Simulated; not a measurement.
# Si2UPd2, r2SCAN: a self-consistent calculation at fixed positions

Program: an electronic-structure code (development build), plane waves with its own PAW datasets. The cell matches entry 1537977 of the Crystallography Open Database, at 1.021 times its volume per atom.

## Input

Lengths are in Å, energies in eV and positions fractional. Keys for the starting density, mixing and convergence are left out.

```yaml
crystal:
  lattice:
    - [-2.12970336, 2.12970336, 4.97081828]
    - [2.12970336, -2.12970336, 4.97081828]
    - [2.12970336, 2.12970336, -4.97081828]
  atoms:
    - { symbol: Si, position: [0.383, 0.383, 0.0] }
    - { symbol: Si, position: [0.617, 0.617, 0.0] }
    - { symbol: U, position: [0.0, 0.0, 0.0] }
    - { symbol: Pd, position: [0.75, 0.25, 0.5] }
    - { symbol: Pd, position: [0.25, 0.75, 0.5] }
kpoints:
  mp_grid: { grid: [5, 5, 6], shift: [0.5, 0.5, 0.5] }
magnetization:
  spin_polarized: false
scf:
  occupations: { method: fermi_dirac }
  lower_state_search: standard
hamiltonian:
  pseudopotentials: { kind: paw }
  xc: r2scan
basis:
  ecutwfc: 500
```

## Result

- Free energy: -29351.4367 eV per cell, -5870.2873 eV per atom (its zero depends on the PAW datasets)
- Energy extrapolated to zero smearing: -29351.3158 eV per cell
- Valence electrons: 58
- k-points at the start of the run: 45
- Spin: not polarised

Electrons near each atom are the smooth valence density's integral over a sphere (radii in Å: Si 1.40, U 1.40, Pd 1.40). The spheres may overlap, only waves up to 11 Å⁻¹ are summed, and the values aren't ionic charges.

| Atom | Electrons |
|---|---|
| Si 1 | 3.62 |
| Si 2 | 3.62 |
| U 3 | 10.69 |
| Pd 4 | 17.51 |
| Pd 5 | 17.51 |

Long-wave Fourier components of the smooth valence density, as the integral over the cell of the density times exp(-iG·r), in electrons:

| h k l | d, Å | Re | Im |
|---|---|---|---|
| 1 1 -1 | 4.971 | -20.3 | 0.00 |
| 0 1 0 | 3.915 | 4.88 | 0.00 |
| 0 1 -1 | 3.915 | 4.88 | 0.00 |
| 1 0 0 | 3.915 | 4.88 | 0.00 |
| 1 0 -1 | 3.915 | 4.88 | 0.00 |
| 0 0 1 | 3.012 | -15.9 | 0.00 |
| 1 -1 0 | 3.012 | -15.9 | 0.00 |
| 1 2 -2 | 2.615 | 4.89 | 0.00 |
| 1 2 -1 | 2.615 | 4.89 | 0.00 |
| 2 1 -2 | 2.615 | 4.89 | 0.00 |
| 2 1 -1 | 2.615 | 4.89 | 0.00 |
| 2 0 -1 | 2.576 | 24.5 | 0.00 |
| 0 2 -1 | 2.576 | 24.5 | 0.00 |
| 1 1 0 | 2.576 | 24.5 | 0.00 |

This state isn't known to be the ground state.
